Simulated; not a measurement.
# Dy2N2, LDA +U: a self-consistent calculation at fixed positions

Program: an electronic-structure code (development build), plane waves with its own PAW datasets. The cell is a known structure type with other elements put in, at an estimated volume. It was generated, and needn't be a real material.

## Input

Lengths are in Å, energies in eV and positions fractional. Keys for the starting density, mixing and convergence are left out.

```yaml
crystal:
  lattice:
    - [2.41831969, 2.41831969, 0.0]
    - [-2.41831969, 2.41831969, 0.0]
    - [0.0, 0.0, 4.83663939]
  atoms:
    - { symbol: Dy, position: [0.0, 0.0, 0.0], spin: 5.0 }
    - { symbol: Dy, position: [0.5, 0.5, 0.5], spin: 5.0 }
    - { symbol: "N", position: [0.0, 0.0, 0.5] }
    - { symbol: "N", position: [0.5, 0.5, 0.0] }
kpoints:
  mp_grid: { grid: [5, 5, 4], shift: [0.0, 0.0, 0.5] }
magnetization:
  spin_polarized: true
scf:
  occupations: { method: fermi_dirac }
hamiltonian:
  pseudopotentials: { kind: paw }
  xc: lda
  hubbard:
    projectors: all-electron-ortho-atomic
    sites: [{ species: Dy, l: f, u_eff: 5.34 }]
basis:
  ecutwfc: 420
```

## Result

- Free energy: -21534.3319 eV per cell, -5383.5830 eV per atom (its zero depends on the PAW datasets)
- Energy extrapolated to zero smearing: -21534.3282 eV per cell
- Valence electrons: 50
- k-points at the start of the run: 50 (the crystal's symmetry wasn't imposed)
- Spin: collinear
- Total spin moment of the cell: about 10.0 μB

Electrons near each atom are the smooth valence density's integral over a sphere (radii in Å: Dy 1.40, N 1.02). The spheres may overlap, only waves up to 11 Å⁻¹ are summed, and the values aren't ionic charges. The spin moments are the program's own, from other spheres that don't overlap.

| Atom | Electrons | Spin moment, μB |
|---|---|---|
| Dy 1 | 17.97 | 4.95 |
| Dy 2 | 17.97 | 4.95 |
| N 3 | 4.83 | -0.07 |
| N 4 | 4.83 | -0.07 |

Long-wave Fourier components of the smooth valence density, as its integral over the cell times exp(-iG·r), in electrons:

| h k l | d, Å | Re | Im |
|---|---|---|---|
| 0 1 1 | 2.792 | 17.2 | 0.00 |
| 0 1 -1 | 2.792 | 17.2 | 0.00 |
| 1 0 1 | 2.792 | 17.2 | 0.00 |
| 1 0 -1 | 2.792 | 17.2 | 0.00 |
| 0 0 2 | 2.418 | 26.6 | 0.00 |
| 1 1 0 | 2.418 | 26.6 | 0.00 |
| 1 -1 0 | 2.418 | 26.6 | 0.00 |
| 1 0 2 | 1.974 | 0.03 | 0.00 |
| 1 0 -2 | 1.974 | -0.03 | 0.00 |
| 1 1 2 | 1.710 | 16.4 | 0.00 |
| 1 1 -2 | 1.710 | 16.4 | 0.00 |
| 1 -1 2 | 1.710 | 16.4 | 0.00 |
| 1 -1 -2 | 1.710 | 16.4 | 0.00 |
| 0 2 0 | 1.710 | 16.4 | 0.00 |

This state isn't known to be the ground state. An open f shell has many self-consistent states, and a run often ends in a higher one.
